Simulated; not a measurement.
# C2Th2, HSE06 with spin-orbit coupling: a self-consistent calculation at fixed positions

Program: an electronic-structure code (development build), plane waves with its own PAW datasets. The cell is a known structure type with other elements put in, then strained and with its atoms displaced. It was generated, and needn't be a real material.

## Input

Lengths are in Å, energies in eV and positions fractional. Keys for the starting density, mixing and convergence are left out.

```yaml
crystal:
  lattice:
    - [-2.36155, 3.060897, 3.625878]
    - [4.72231, 0.008956, -0.008493]
    - [2.373398, 2.832682, -3.415032]
  atoms:
    - { symbol: C, position: [0.113204, 0.996844, 0.140674] }
    - { symbol: C, position: [0.884419, 0.027278, 0.885413] }
    - { symbol: Th, position: [0.710798, 0.213331, 0.256515] }
    - { symbol: Th, position: [0.267998, 0.795123, 0.710315] }
kpoints:
  mp_grid: { grid: [2, 3, 3], shift: [0, 0, 0] }
magnetization:
  noncollinear: true
  spin_orbit: true
scf:
  occupations: { method: fermi_dirac, width: 0.1478 }
hamiltonian:
  pseudopotentials: { kind: paw_fr }
  xc: hse06
basis:
  ecutwfc: 420
```

## Result

The hybrid ran on the mesh above. Its free energy and density were then corrected to a 4×5×4 mesh, by adding the change that a PBE run showed between the two meshes.

- Free energy: -27036.0353 eV per cell, -6759.0088 eV per atom (its zero depends on the PAW datasets)
- Valence electrons: 32
- k-points at the start of the run: 10
- Spin: spinor wavefunctions, with every site's spin moment under 0.01 μB

Electrons near each atom are the smooth valence density's integral over a sphere (radii in Å: C 1.06, Th 1.40). The spheres may overlap, only waves up to 11 Å⁻¹ are summed, and the values aren't ionic charges.

| Atom | Electrons |
|---|---|
| C 1 | 3.92 |
| C 2 | 3.84 |
| Th 3 | 8.43 |
| Th 4 | 8.46 |

Long-wave Fourier components of the smooth valence density, as the integral over the cell of the density times exp(-iG·r), in electrons:

| h k l | d, Å | Re | Im |
|---|---|---|---|
| 1 0 0 | 4.671 | 2.24 | -0.15 |
| 0 0 1 | 4.362 | 2.23 | -0.55 |
| 1 -1 -1 | 3.925 | 6.61 | 0.96 |
| 0 1 0 | 3.911 | 8.83 | -0.52 |
| 0 1 1 | 3.690 | -6.39 | -1.55 |
| 1 -1 0 | 3.675 | -6.75 | -0.66 |
| 1 0 -1 | 3.510 | -3.81 | 0.89 |
| 1 0 1 | 2.942 | 6.96 | 1.24 |
| 2 -1 -1 | 2.599 | 8.00 | 0.76 |
| 1 1 0 | 2.596 | 7.99 | -0.04 |
| 1 -1 -2 | 2.493 | 6.98 | 0.12 |
| 0 1 -1 | 2.482 | 6.50 | -0.52 |
| 1 1 1 | 2.400 | 1.55 | 0.11 |
| 2 -1 0 | 2.395 | 0.38 | 0.04 |

This state isn't known to be the ground state.
